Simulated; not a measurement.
# H4Co4Si4, PBE: a self-consistent calculation at fixed positions

Program: an electronic-structure code (development build), plane waves with its own PAW datasets. The cell is a known structure type with other elements put in, then strained and with its atoms displaced. It was generated, and needn't be a real material.

## Input

Lengths are in Å, energies in eV and positions fractional. Keys for the starting density, mixing and convergence are left out.

```yaml
crystal:
  lattice:
    - [5.5949, 0.00366, 0.032983]
    - [0.002305, 3.524694, -0.01966]
    - [0.038606, -0.036545, 6.466103]
  atoms:
    - { symbol: H, position: [0.990001, 0.227888, 0.158635] }
    - { symbol: H, position: [0.474643, 0.758628, 0.685303] }
    - { symbol: H, position: [0.463187, 0.262483, 0.349154] }
    - { symbol: H, position: [0.012154, 0.732189, 0.839077] }
    - { symbol: Co, position: [0.174849, 0.233987, 0.580849] }
    - { symbol: Co, position: [0.315133, 0.759167, 0.080347] }
    - { symbol: Co, position: [0.705114, 0.209988, 0.914978] }
    - { symbol: Co, position: [0.794464, 0.724208, 0.455588] }
    - { symbol: Si, position: [0.769513, 0.289396, 0.609953] }
    - { symbol: Si, position: [0.709205, 0.77691, 0.094846] }
    - { symbol: Si, position: [0.269485, 0.251462, 0.89849] }
    - { symbol: Si, position: [0.244043, 0.821035, 0.382259] }
kpoints:
  mp_grid: { grid: [3, 5, 3], shift: [0.0, 0.0, 0.0] }
magnetization:
  spin_polarized: false
scf:
  occupations: { method: fermi_dirac }
  lower_state_search: "off"
hamiltonian:
  pseudopotentials: { kind: paw }
  xc: pbe
basis:
  ecutwfc: 420
```

## Result

- Free energy: -23101.1051 eV per cell, -1925.0921 eV per atom (its zero depends on the PAW datasets)
- Energy extrapolated to zero smearing: -23100.9957 eV per cell
- Valence electrons: 88
- k-points at the start of the run: 23
- Spin: not polarised

Electrons near each atom are the smooth valence density's integral over a sphere (radii in Å: H 0.66, Co 1.39, Si 1.40). The spheres may overlap, only waves up to 11 Å⁻¹ are summed, and the values aren't ionic charges.

| Atom | Electrons |
|---|---|
| H 1 | 0.49 |
| H 2 | 0.47 |
| H 3 | 0.51 |
| H 4 | 0.48 |
| Co 5 | 17.22 |
| Co 6 | 17.46 |
| Co 7 | 17.33 |
| Co 8 | 17.15 |
| Si 9 | 4.75 |
| Si 10 | 4.02 |
| Si 11 | 3.91 |
| Si 12 | 4.19 |

Long-wave Fourier components of the smooth valence density, as its integral over the cell times exp(-iG·r), in electrons:

| h k l | d, Å | Re | Im |
|---|---|---|---|
| 0 0 1 | 6.465 | -1.12 | 3.83 |
| 1 0 0 | 5.595 | 0.27 | 1.34 |
| 1 0 1 | 4.256 | -21.3 | 1.32 |
| 1 0 -1 | 4.206 | -13.7 | -4.72 |
| 0 1 0 | 3.525 | 3.92 | 0.13 |
| 0 0 2 | 3.233 | 31.4 | -3.74 |
| 0 1 -1 | 3.109 | -18.5 | -2.04 |
| 0 1 1 | 3.080 | 27.1 | 1.56 |
| 1 1 0 | 2.984 | -1.04 | -5.48 |
| 1 -1 0 | 2.980 | -1.35 | 2.77 |
| 1 0 2 | 2.814 | -30.2 | 2.34 |
| 2 0 0 | 2.797 | -37.3 | -0.67 |
| 1 0 -2 | 2.785 | 33.3 | 6.11 |
| 1 -1 1 | 2.723 | -39.5 | 6.73 |

This state isn't known to be the ground state.
